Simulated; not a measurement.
# Co5Er, HSE06: a self-consistent calculation at fixed positions

Program: an electronic-structure code (development build), plane waves with its own PAW datasets. The cell is a known structure type with other elements put in, at an estimated volume. It was generated, and needn't be a real material.

## Input

Lengths are in Å, energies in eV and positions fractional. Keys for the starting density, mixing and convergence are left out.

```yaml
crystal:
  lattice:
    - [2.465124, 4.269719, 0.0]
    - [-2.465124, 4.269719, 0.0]
    - [0.0, 0.0, 3.991439]
  atoms:
    - { symbol: Co, position: [0.3333, 0.3334, 0.0] }
    - { symbol: Co, position: [0.6666, 0.6667, 0.0] }
    - { symbol: Co, position: [0.5, 0.5, 0.5] }
    - { symbol: Co, position: [0.5, 0.0, 0.5] }
    - { symbol: Co, position: [0.0, 0.5, 0.5] }
    - { symbol: Er, position: [0.0, 0.0, 0.0] }
kpoints:
  mp_grid: { grid: [3, 3, 3], shift: [0, 0, 0] }
magnetization:
  spin_polarized: false
scf:
  occupations: { method: fermi_dirac, width: 0.0629 }
hamiltonian:
  pseudopotentials: { kind: paw }
  xc: hse06
basis:
  ecutwfc: 420
```

## Result

The hybrid ran on the mesh above. Its free energy and density were then corrected to a 4×4×5 mesh, by adding the change that a PBE run showed between the two meshes.

- Free energy: -37698.3582 eV per cell, -6283.0597 eV per atom (its zero depends on the PAW datasets)
- Valence electrons: 107
- Spin: not polarised

Electrons near each atom are the smooth valence density's integral over a sphere (radii in Å: Co 1.39, Er 1.40). The spheres may overlap, only waves up to 11 Å⁻¹ are summed, and the values aren't ionic charges.

| Atom | Electrons |
|---|---|
| Co 1 | 16.88 |
| Co 2 | 16.88 |
| Co 3 | 16.91 |
| Co 4 | 16.91 |
| Co 5 | 16.90 |
| Er 6 | 20.06 |

Long-wave Fourier components of the smooth valence density, as its integral over the cell times exp(-iG·r), in electrons:

| h k l | d, Å | Re | Im |
|---|---|---|---|
| 0 1 0 | 4.270 | -11.6 | 0.00 |
| 1 0 0 | 4.270 | -11.6 | 0.00 |
| 1 1 0 | 4.270 | -11.6 | 0.00 |
| 0 0 1 | 3.991 | 2.82 | 0.00 |
| 0 1 1 | 2.916 | 14.3 | 0.00 |
| 0 1 -1 | 2.916 | 14.3 | 0.00 |
| 1 0 1 | 2.916 | 14.3 | 0.00 |
| 1 0 -1 | 2.916 | 14.3 | 0.00 |
| 1 1 1 | 2.916 | 14.3 | 0.00 |
| 1 1 -1 | 2.916 | 14.3 | 0.00 |
| 1 -1 0 | 2.465 | 23.8 | 0.01 |
| 1 2 0 | 2.465 | 23.8 | -0.01 |
| 2 1 0 | 2.465 | 23.8 | 0.01 |
| 0 2 0 | 2.135 | 31.2 | 0.01 |

This state isn't known to be the ground state.
